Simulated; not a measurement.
# Eu2RhS2, PBE +U: a self-consistent calculation at fixed positions

Program: an electronic-structure code (development build), plane waves with its own PAW datasets. The cell is a known structure type with other elements put in, then strained and with its atoms displaced. It was generated, and needn't be a real material.

## Input

Lengths are in Å, energies in eV and positions fractional. Keys for the starting density, mixing and convergence are left out.

```yaml
crystal:
  lattice:
    - [-0.06515, 0.003278, 3.540511]
    - [4.540356, -3.676285, 1.682001]
    - [4.439032, 3.455965, -1.852045]
  atoms:
    - { symbol: Eu, position: [0.507067, 0.677603, 0.706646], spin: 7.0 }
    - { symbol: Eu, position: [0.489404, 0.317874, 0.297871], spin: 7.0 }
    - { symbol: Rh, position: [0.005158, 0.994114, 0.013205], spin: 1.0 }
    - { symbol: S, position: [0.703798, 0.784955, 0.213935] }
    - { symbol: S, position: [0.286873, 0.226087, 0.780704] }
kpoints:
  mp_grid: { grid: [6, 3, 4], shift: [0.0, 0.5, 0.5] }
magnetization:
  spin_polarized: true
scf:
  occupations: { method: gaussian, width: 0.0102 }
  lower_state_search: "off"
hamiltonian:
  pseudopotentials: { kind: paw }
  xc: pbe
  hubbard:
    projectors: all-electron-ortho-atomic
    sites: [{ species: Eu, l: f, u_eff: 4.95 }]
basis:
  ecutwfc: 420
```

## Result

- Free energy: -25745.1806 eV per cell, -5149.0361 eV per atom (its zero depends on the PAW datasets)
- Energy extrapolated to zero smearing: -25745.1806 eV per cell
- Valence electrons: 63
- k-points at the start of the run: 36
- Spin: collinear
- Total spin moment of the cell: about 15.0 μB

Electrons near each atom are the smooth valence density's integral over a sphere (radii in Å: Eu 1.40, Rh 1.40, S 1.32). The spheres may overlap, only waves up to 11 Å⁻¹ are summed, and the values aren't ionic charges. The spin moments are the program's own, from other spheres that don't overlap.

| Atom | Electrons | Spin moment, μB |
|---|---|---|
| Eu 1 | 14.88 | 7.01 |
| Eu 2 | 14.88 | 7.01 |
| Rh 3 | 16.50 | 0.11 |
| S 4 | 5.54 | -0.01 |
| S 5 | 5.42 | -0.02 |

Long-wave Fourier components of the smooth valence density, as its integral over the cell times exp(-iG·r), in electrons:

| h k l | d, Å | Re | Im |
|---|---|---|---|
| 0 1 0 | 5.715 | 4.58 | 0.31 |
| 0 0 1 | 5.455 | 8.75 | -1.06 |
| 0 1 1 | 4.484 | 2.98 | -0.79 |
| 0 1 -1 | 3.565 | 28.0 | 2.43 |
| 1 0 -1 | 3.334 | 12.6 | 0.70 |
| 1 1 0 | 3.251 | 13.3 | 0.28 |
| 1 0 0 | 3.170 | -10.6 | -0.64 |
| 1 1 -1 | 3.169 | -9.81 | 0.21 |
| 0 2 0 | 2.858 | -6.26 | 0.75 |
| 0 2 1 | 2.805 | 27.6 | 0.11 |
| 0 0 2 | 2.728 | -9.45 | -1.35 |
| 0 1 2 | 2.711 | 25.7 | -1.46 |
| 1 -1 -1 | 2.658 | 21.1 | 0.23 |
| 1 0 -2 | 2.603 | 22.6 | 1.80 |

This state isn't known to be the ground state.
